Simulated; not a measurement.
# O8W2Mn2, PBE: a self-consistent calculation at fixed positions

Program: an electronic-structure code (development build), plane waves with its own PAW datasets. The cell is strained, with displaced atoms. It was generated, and needn't be a real material.

## Input

Lengths are in Å, energies in eV and positions fractional. Keys for the starting density, mixing and convergence are left out.

```yaml
crystal:
  lattice:
    - [4.78396, 0.001681, -0.006365]
    - [0.002004, 5.731922, -0.016522]
    - [-0.108494, -0.01437, 4.951518]
  atoms:
    - { symbol: O, position: [0.247778, 0.366821, 0.394517] }
    - { symbol: O, position: [0.735858, 0.377304, 0.10414] }
    - { symbol: O, position: [0.744805, 0.625596, 0.605923] }
    - { symbol: O, position: [0.256501, 0.631755, 0.893253] }
    - { symbol: O, position: [0.218601, 0.093905, 0.944142] }
    - { symbol: O, position: [0.782411, 0.110241, 0.563571] }
    - { symbol: O, position: [0.781126, 0.895611, 0.057545] }
    - { symbol: O, position: [0.210871, 0.897023, 0.436973] }
    - { symbol: W, position: [0.994468, 0.186165, 0.253431] }
    - { symbol: W, position: [3.6e-05, 0.823447, 0.759128] }
    - { symbol: Mn, position: [0.500664, 0.692722, 0.254634] }
    - { symbol: Mn, position: [0.512446, 0.30984, 0.746961] }
kpoints:
  mp_grid: { grid: [4, 3, 4], shift: [0.0, 0.0, 0.5] }
magnetization:
  spin_polarized: false
scf:
  occupations: { method: fermi_dirac }
  lower_state_search: "off"
hamiltonian:
  pseudopotentials: { kind: paw }
  xc: pbe
basis:
  ecutwfc: 420
```

## Result

- Free energy: -33105.3787 eV per cell, -2758.7816 eV per atom (its zero depends on the PAW datasets)
- Energy extrapolated to zero smearing: -33105.1340 eV per cell
- Valence electrons: 106
- k-points at the start of the run: 24
- Spin: not polarised

Electrons near each atom are the smooth valence density's integral over a sphere (radii in Å: O 0.95, W 1.40, Mn 1.40). The spheres may overlap, only waves up to 11 Å⁻¹ are summed, and the values aren't ionic charges.

| Atom | Electrons |
|---|---|
| O 1 | 5.82 |
| O 2 | 5.76 |
| O 3 | 5.74 |
| O 4 | 5.78 |
| O 5 | 5.76 |
| O 6 | 5.79 |
| O 7 | 5.79 |
| O 8 | 5.75 |
| W 9 | 13.74 |
| W 10 | 13.70 |
| Mn 11 | 14.35 |
| Mn 12 | 14.40 |

Long-wave Fourier components of the smooth valence density, as its integral over the cell times exp(-iG·r), in electrons:

| h k l | d, Å | Re | Im |
|---|---|---|---|
| 0 1 0 | 5.732 | 2.27 | -0.05 |
| 0 0 1 | 4.951 | -0.06 | 0.05 |
| 1 0 0 | 4.783 | -0.93 | 1.43 |
| 0 1 -1 | 3.758 | -0.55 | 0.92 |
| 0 1 1 | 3.736 | 1.87 | 1.39 |
| 1 1 0 | 3.673 | 20.4 | -1.10 |
| 1 -1 0 | 3.671 | 17.8 | -0.73 |
| 1 0 -1 | 3.481 | 1.10 | 0.03 |
| 1 0 1 | 3.401 | -0.72 | -0.10 |
| 1 1 -1 | 2.981 | 31.1 | -0.78 |
| 1 -1 -1 | 2.969 | -31.2 | -0.40 |
| 1 -1 1 | 2.929 | 30.4 | -1.45 |
| 1 1 1 | 2.920 | -29.7 | 2.12 |
| 0 2 0 | 2.866 | -19.8 | 0.85 |

This state isn't known to be the ground state.
